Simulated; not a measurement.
# Na6S8Sb2, r2SCAN: a self-consistent calculation at fixed positions

Program: an electronic-structure code (development build), plane waves with its own PAW datasets. The cell is a known structure type with other elements put in, at an estimated volume, with no exact symmetry. It was generated, and needn't be a real material.

## Input

Lengths are in Å, energies in eV and positions fractional. Keys for the starting density, mixing and convergence are left out.

```yaml
crystal:
  lattice:
    - [7.39444503, -0.10929417, 0.02931937]
    - [-0.10929417, 6.81113239, 0.11926278]
    - [0.02982749, 0.12133141, 7.46526161]
  atoms:
    - { symbol: Na, position: [0.009104, 0.50207, 0.066736] }
    - { symbol: Na, position: [0.498104, 0.047053, 0.952392] }
    - { symbol: Na, position: [0.484299, 0.007964, 0.488511] }
    - { symbol: Na, position: [0.012724, 0.523289, 0.550186] }
    - { symbol: Na, position: [0.036319, 0.051745, 0.500031] }
    - { symbol: Na, position: [0.519254, 0.473488, 0.996526] }
    - { symbol: S, position: [0.186588, 0.179938, 0.188974] }
    - { symbol: S, position: [0.134178, 0.785115, 0.820411] }
    - { symbol: S, position: [0.787514, 0.807497, 0.210474] }
    - { symbol: S, position: [0.852869, 0.228474, 0.800074] }
    - { symbol: S, position: [0.724939, 0.294295, 0.354145] }
    - { symbol: S, position: [0.687325, 0.664422, 0.703777] }
    - { symbol: S, position: [0.288834, 0.650815, 0.311362] }
    - { symbol: S, position: [0.361309, 0.303841, 0.710138] }
    - { symbol: Sb, position: [0.950051, 0.032644, 0.000114] }
    - { symbol: Sb, position: [0.514567, 0.497132, 0.504303] }
kpoints:
  mp_grid: { grid: [3, 3, 3], shift: [0.0, 0.5, 0.5] }
magnetization:
  spin_polarized: false
scf:
  occupations: { method: fermi_dirac }
  lower_state_search: "off"
hamiltonian:
  pseudopotentials: { kind: paw }
  xc: r2scan
basis:
  ecutwfc: 500
```

## Result

- Free energy: -29188.7707 eV per cell, -1824.2982 eV per atom (its zero depends on the PAW datasets)
- Energy extrapolated to zero smearing: -29188.7706 eV per cell
- Valence electrons: 132
- k-points at the start of the run: 14
- Spin: not polarised

Electrons near each atom are the smooth valence density's integral over a sphere (radii in Å: Na 1.40, S 1.32, Sb 1.40). The spheres may overlap, only waves up to 11 Å⁻¹ are summed, and the values aren't ionic charges.

| Atom | Electrons |
|---|---|
| Na 1 | 8.29 |
| Na 2 | 8.19 |
| Na 3 | 8.22 |
| Na 4 | 8.25 |
| Na 5 | 8.22 |
| Na 6 | 8.22 |
| S 7 | 5.30 |
| S 8 | 5.23 |
| S 9 | 5.23 |
| S 10 | 5.54 |
| S 11 | 5.31 |
| S 12 | 5.39 |
| S 13 | 5.24 |
| S 14 | 5.47 |
| Sb 15 | 13.30 |
| Sb 16 | 13.33 |

Long-wave Fourier components of the smooth valence density, as the integral over the cell of the density times exp(-iG·r), in electrons:

| h k l | d, Å | Re | Im |
|---|---|---|---|
| 0 0 1 | 7.462 | -1.51 | 2.49 |
| 1 0 0 | 7.391 | 1.80 | 3.74 |
| 0 1 0 | 6.806 | -3.86 | -9.37 |
| 1 0 1 | 5.274 | 12.2 | 0.51 |
| 1 0 -1 | 5.228 | 14.6 | 7.10 |
| 0 1 1 | 5.116 | 13.9 | -2.74 |
| 1 -1 0 | 5.086 | 11.6 | -1.45 |
| 0 1 -1 | 4.946 | 11.1 | -2.23 |
| 1 1 0 | 4.931 | 12.1 | 1.38 |
| 1 -1 -1 | 4.241 | -4.22 | 3.43 |
| 1 1 1 | 4.173 | -0.87 | 7.85 |
| 1 -1 1 | 4.165 | 6.01 | 3.43 |
| 1 1 -1 | 4.058 | 0.71 | 5.72 |
| 0 0 2 | 3.731 | 37.6 | -1.86 |

This state isn't known to be the ground state.
